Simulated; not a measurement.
# Rh4Yb2Cu2S4SnFe, a composed functional: a self-consistent calculation at fixed positions

Program: an electronic-structure code (development build), plane waves with its own PAW datasets. The cell is a stack of two films. It was generated, and needn't be a real material.

## Input

Lengths are in Å, energies in eV and positions fractional. Keys for the starting density, mixing and convergence are left out.

```yaml
crystal:
  lattice:
    - [5.591958, -0.035544, -0.018519]
    - [0.035544, -5.417471, 0.005201]
    - [-0.032797, -0.009211, 9.823476]
  atoms:
    - { symbol: Rh, position: [0.351357, 0.180182, 0.241213] }
    - { symbol: Rh, position: [0.868011, 0.218521, 0.247803] }
    - { symbol: Rh, position: [0.125461, 0.990303, 0.056799] }
    - { symbol: Rh, position: [0.125221, 0.466878, 0.057153] }
    - { symbol: Yb, position: [0.594827, 0.729943, 0.129873] }
    - { symbol: Yb, position: [0.108069, 0.716369, 0.342508] }
    - { symbol: Cu, position: [0.100074, 0.547765, 0.774333] }
    - { symbol: Cu, position: [0.139595, 0.071417, 0.488557] }
    - { symbol: S, position: [0.911743, 0.314016, 0.932173] }
    - { symbol: S, position: [0.350013, 0.789158, 0.931736] }
    - { symbol: S, position: [0.871361, 0.79242, 0.629155] }
    - { symbol: S, position: [0.366211, 0.320852, 0.60851] }
    - { symbol: Sn, position: [0.616798, 0.027165, 0.775266] }
    - { symbol: Fe, position: [0.620879, 0.561318, 0.48592] }
kpoints:
  mp_grid: { grid: [3, 4, 2], shift: [0.0, 0.0, 0.5] }
magnetization:
  spin_polarized: false
scf:
  occupations: { method: fermi_dirac }
  lower_state_search: standard
hamiltonian:
  pseudopotentials: { kind: paw }
  xc: { exchange: r2scan, correlation: pbesol }
basis:
  ecutwfc: 500
```

## Result

- Free energy: -80768.7437 eV per cell, -5769.1960 eV per atom (its zero depends on the PAW datasets)
- Energy extrapolated to zero smearing: -80768.4379 eV per cell
- Valence electrons: 208
- k-points at the start of the run: 12
- Spin: not polarised

Electrons near each atom are the smooth valence density's integral over a sphere (radii in Å: Rh 1.40, Yb 1.40, Cu 1.40, S 1.32, Sn 1.40, Fe 1.40). The spheres may overlap, only waves up to 11 Å⁻¹ are summed, and the values aren't ionic charges.

| Atom | Electrons |
|---|---|
| Rh 1 | 16.18 |
| Rh 2 | 16.08 |
| Rh 3 | 16.71 |
| Rh 4 | 16.87 |
| Yb 5 | 22.09 |
| Yb 6 | 22.07 |
| Cu 7 | 18.54 |
| Cu 8 | 18.57 |
| S 9 | 6.13 |
| S 10 | 5.94 |
| S 11 | 5.49 |
| S 12 | 5.43 |
| Sn 13 | 12.18 |
| Fe 14 | 15.29 |

Long-wave Fourier components of the smooth valence density, as its integral over the cell times exp(-iG·r), in electrons:

| h k l | d, Å | Re | Im |
|---|---|---|---|
| 0 0 1 | 9.823 | 7.70 | -39.1 |
| 1 0 0 | 5.591 | 28.5 | -30.8 |
| 0 1 0 | 5.417 | -1.90 | 12.7 |
| 0 0 2 | 4.912 | -5.93 | -10.8 |
| 1 0 -1 | 4.873 | 6.89 | 0.52 |
| 1 0 1 | 4.846 | -8.04 | -4.73 |
| 0 1 1 | 4.748 | -2.05 | -6.41 |
| 0 1 -1 | 4.740 | -1.92 | 12.6 |
| 1 1 0 | 3.916 | -9.57 | -12.4 |
| 1 -1 0 | 3.866 | 1.35 | 2.01 |
| 1 0 -2 | 3.702 | -7.50 | -29.7 |
| 1 0 2 | 3.678 | 12.8 | 8.86 |
| 0 1 2 | 3.642 | 0.15 | 4.53 |
| 1 1 -1 | 3.642 | 7.89 | 14.1 |

This state isn't known to be the ground state.
